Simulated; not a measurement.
# Si2Mo2PrC, a composed functional: a self-consistent calculation at fixed positions

Program: an electronic-structure code (development build), plane waves with its own PAW datasets. The cell matches entry 8102954 of the Crystallography Open Database, at 1.023 times its volume per atom.

## Input

Lengths are in Å, energies in eV and positions fractional. Keys for the starting density, mixing and convergence are left out.

```yaml
crystal:
  lattice:
    - [4.245564, 0.0, 0.0]
    - [0.0, 4.245564, 0.0]
    - [0.0, 0.0, 5.449946]
  atoms:
    - { symbol: Si, position: [0.5, 0.5, 0.2788] }
    - { symbol: Si, position: [0.5, 0.5, 0.7212] }
    - { symbol: Mo, position: [0.0, 0.5, 0.0], spin: 2.0 }
    - { symbol: Mo, position: [0.5, 0.0, 0.0], spin: 2.0 }
    - { symbol: Pr, position: [0.0, 0.0, 0.5], spin: 2.0 }
    - { symbol: C, position: [0.0, 0.0, 0.0] }
kpoints:
  mp_grid: { grid: [4, 4, 4], shift: [0, 0, 0] }
magnetization:
  spin_polarized: true
scf:
  occupations: { method: cold, width: 0.1179 }
hamiltonian:
  pseudopotentials: { kind: paw }
  xc:
    exchange: pbe
    correlation: pbe
    exx: { coeff: 0.21, omega: 0.287 }
basis:
  ecutwfc: 420
```

## Result

- Free energy: -18378.7965 eV per cell, -3063.1327 eV per atom (its zero depends on the PAW datasets)
- Energy extrapolated to zero smearing: -18378.7974 eV per cell
- Valence electrons: 53
- k-points at the start of the run: 18
- Spin: collinear
- Total spin moment of the cell: about 1.9 μB

Electrons near each atom are the smooth valence density's integral over a sphere (radii in Å: Si 1.40, Mo 1.40, Pr 1.40, C 1.06). The spheres may overlap, only waves up to 11 Å⁻¹ are summed, and the values aren't ionic charges. The spin moments are the program's own, from other spheres that don't overlap.

| Atom | Electrons | Spin moment, μB |
|---|---|---|
| Si 1 | 3.61 | -0.01 |
| Si 2 | 3.61 | -0.01 |
| Mo 3 | 12.91 | -0.01 |
| Mo 4 | 12.91 | -0.06 |
| Pr 5 | 10.38 | 1.96 |
| C 6 | 3.94 | -0.02 |

Long-wave Fourier components of the smooth valence density, as its integral over the cell times exp(-iG·r), in electrons:

| h k l | d, Å | Re | Im |
|---|---|---|---|
| 0 0 1 | 5.450 | 15.7 | 0.00 |
| 0 1 0 | 4.246 | 6.94 | 0.00 |
| 1 0 0 | 4.246 | 6.94 | 0.00 |
| 0 1 1 | 3.349 | -3.35 | 0.00 |
| 0 1 -1 | 3.349 | -3.35 | 0.00 |
| 1 0 1 | 3.349 | -3.35 | 0.00 |
| 1 0 -1 | 3.349 | -3.34 | 0.00 |
| 1 1 0 | 3.002 | -5.34 | 0.00 |
| 1 -1 0 | 3.002 | -5.34 | 0.00 |
| 0 0 2 | 2.725 | 19.1 | 0.00 |
| 1 1 1 | 2.630 | -15.9 | 0.00 |
| 1 1 -1 | 2.630 | -15.9 | 0.00 |
| 1 -1 1 | 2.630 | -15.9 | 0.00 |
| 1 -1 -1 | 2.630 | -15.9 | 0.00 |

This state isn't known to be the ground state. An open f shell has many self-consistent states, and a run often ends in a higher one.
